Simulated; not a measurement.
# F6ZnGe, a composed functional: a self-consistent calculation at fixed positions

Program: an electronic-structure code (development build), plane waves with its own PAW datasets. The cell is a known structure type with other elements put in, then strained and with its atoms displaced. It was generated, and needn't be a real material.

## Input

Lengths are in Å, energies in eV and positions fractional. Keys for the starting density, mixing and convergence are left out.

```yaml
crystal:
  lattice:
    - [4.927773, 0.016336, 0.004606]
    - [-2.44974, 4.33323, 0.013541]
    - [-0.005294, -2.87783, 4.29948]
  atoms:
    - { symbol: F, position: [0.490276, 0.285016, 0.280195] }
    - { symbol: F, position: [0.99701, 0.415068, 0.240373] }
    - { symbol: F, position: [0.801115, 0.84259, 0.235932] }
    - { symbol: F, position: [0.59747, 0.789356, 0.748487] }
    - { symbol: F, position: [0.968118, 0.580488, 0.750295] }
    - { symbol: F, position: [0.216784, 0.1541, 0.741362] }
    - { symbol: Zn, position: [0.515201, 0.045318, 0.535184] }
    - { symbol: Ge, position: [0.029688, 0.026651, 0.986424] }
kpoints:
  mp_grid: { grid: [5, 5, 4], shift: [0.5, 0.5, 0.5] }
magnetization:
  spin_polarized: false
scf:
  occupations: { method: fermi_dirac, width: 0.0399 }
  lower_state_search: "off"
hamiltonian:
  pseudopotentials: { kind: paw }
  xc:
    exchange: { pbe: { weight: 1.0, kappa: 0.91, mu: 0.1902 } }
    correlation: lda
basis:
  ecutwfc: 420
```

## Result

- Free energy: -12549.8915 eV per cell, -1568.7364 eV per atom (its zero depends on the PAW datasets)
- Energy extrapolated to zero smearing: -12549.8915 eV per cell
- Valence electrons: 68
- k-points at the start of the run: 50
- Spin: not polarised

Electrons near each atom are the smooth valence density's integral over a sphere (radii in Å: F 0.96, Zn 1.40, Ge 1.40). The spheres may overlap, only waves up to 11 Å⁻¹ are summed, and the values aren't ionic charges.

| Atom | Electrons |
|---|---|
| F 1 | 6.67 |
| F 2 | 6.72 |
| F 3 | 6.69 |
| F 4 | 6.73 |
| F 5 | 6.76 |
| F 6 | 6.80 |
| Zn 7 | 10.91 |
| Ge 8 | 14.34 |

Long-wave Fourier components of the smooth valence density, as its integral over the cell times exp(-iG·r), in electrons:

| h k l | d, Å | Re | Im |
|---|---|---|---|
| 0 0 1 | 4.310 | 0.95 | 3.08 |
| 0 1 -1 | 4.106 | 8.92 | -3.27 |
| 1 0 0 | 4.085 | 5.38 | 3.31 |
| 1 -1 0 | 4.060 | 7.01 | -3.84 |
| 0 1 0 | 3.617 | 15.2 | -4.31 |
| 1 0 -1 | 3.570 | 13.8 | -0.91 |
| 1 -1 1 | 3.562 | 18.0 | 2.68 |
| 1 0 1 | 2.590 | 22.9 | -2.36 |
| 0 1 -2 | 2.583 | 16.8 | -1.20 |
| 1 -1 -1 | 2.581 | 15.7 | 2.65 |
| 1 1 -1 | 2.503 | 3.44 | -0.03 |
| 1 -2 1 | 2.488 | 3.18 | 3.17 |
| 2 -1 0 | 2.464 | 2.28 | -0.56 |
| 0 1 1 | 2.229 | -3.99 | 5.99 |

This state isn't known to be the ground state.
